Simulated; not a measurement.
# BiRbF6, a composed functional: a self-consistent calculation at fixed positions

Program: an electronic-structure code (development build), plane waves with its own PAW datasets. The cell is a slab in vacuum. It was generated, and needn't be a real material.

## Input

Lengths are in Å, energies in eV and positions fractional. Keys for the starting density, mixing and convergence are left out.

```yaml
crystal:
  lattice:
    - [5.211268, 0.0, 0.0]
    - [-0.770447, -5.352067, 0.0]
    - [0.0, 0.0, 21.49724996]
  atoms:
    - { symbol: Bi, position: [0.004983, 0.991393, 0.39539941] }
    - { symbol: Rb, position: [0.461833, 0.433724, 0.51940952] }
    - { symbol: F, position: [0.637115, 0.023269, 0.57432505] }
    - { symbol: F, position: [0.012458, 0.675836, 0.567258] }
    - { symbol: F, position: [0.786288, 0.702626, 0.41882615] }
    - { symbol: F, position: [0.269662, 0.859512, 0.44339811] }
    - { symbol: F, position: [0.841096, 0.139374, 0.46568477] }
    - { symbol: F, position: [0.129849, 0.183107, 0.60460059] }
kpoints:
  mp_grid: { grid: [4, 4, 1], shift: [0.0, 0.0, 0.0] }
magnetization:
  spin_polarized: false
scf:
  occupations: { method: fermi_dirac, width: 0.122 }
  lower_state_search: "off"
hamiltonian:
  pseudopotentials: { kind: paw }
  xc: { exchange: r2scan, correlation: pbe }
efield:
  axis: 3
  dipole_correction: true
  amplitude: 0.008
basis:
  ecutwfc: 500
```

## Result

- Free energy: -20538.0726 eV per cell, -2567.2591 eV per atom (its zero depends on the PAW datasets)
- Energy extrapolated to zero smearing: -20537.8258 eV per cell
- Valence electrons: 66
- k-points at the start of the run: 10
- Spin: not polarised

Electrons near each atom are the smooth valence density's integral over a sphere (radii in Å: Bi 1.40, Rb 1.40, F 0.96). The spheres may overlap, only waves up to 11 Å⁻¹ are summed, and the values aren't ionic charges.

| Atom | Electrons |
|---|---|
| Bi 1 | 13.31 |
| Rb 2 | 7.46 |
| F 3 | 6.44 |
| F 4 | 6.45 |
| F 5 | 6.82 |
| F 6 | 6.76 |
| F 7 | 6.73 |
| F 8 | 6.39 |

Long-wave Fourier components of the smooth valence density, as its integral over the cell times exp(-iG·r), in electrons:

| h k l | d, Å | Re | Im |
|---|---|---|---|
| 0 0 1 | 21.497 | -58.0 | -4.66 |
| 0 0 2 | 10.749 | 37.2 | 7.08 |
| 0 0 3 | 7.166 | -11.5 | -6.50 |
| 0 0 4 | 5.374 | -10.3 | 3.91 |
| 0 1 0 | 5.352 | 18.1 | 3.25 |
| 0 1 1 | 5.194 | -8.47 | -8.75 |
| 0 1 -1 | 5.194 | -20.6 | 2.81 |
| 1 0 0 | 5.158 | 16.0 | 3.22 |
| 1 0 1 | 5.016 | -9.42 | -8.64 |
| 1 0 -1 | 5.016 | -15.1 | 2.11 |
| 0 1 2 | 4.791 | -4.21 | 11.3 |
| 0 1 -2 | 4.791 | 15.2 | -7.31 |
| 1 0 2 | 4.650 | -1.43 | 11.7 |
| 1 0 -2 | 4.650 | 7.40 | -5.21 |

This state isn't known to be the ground state.
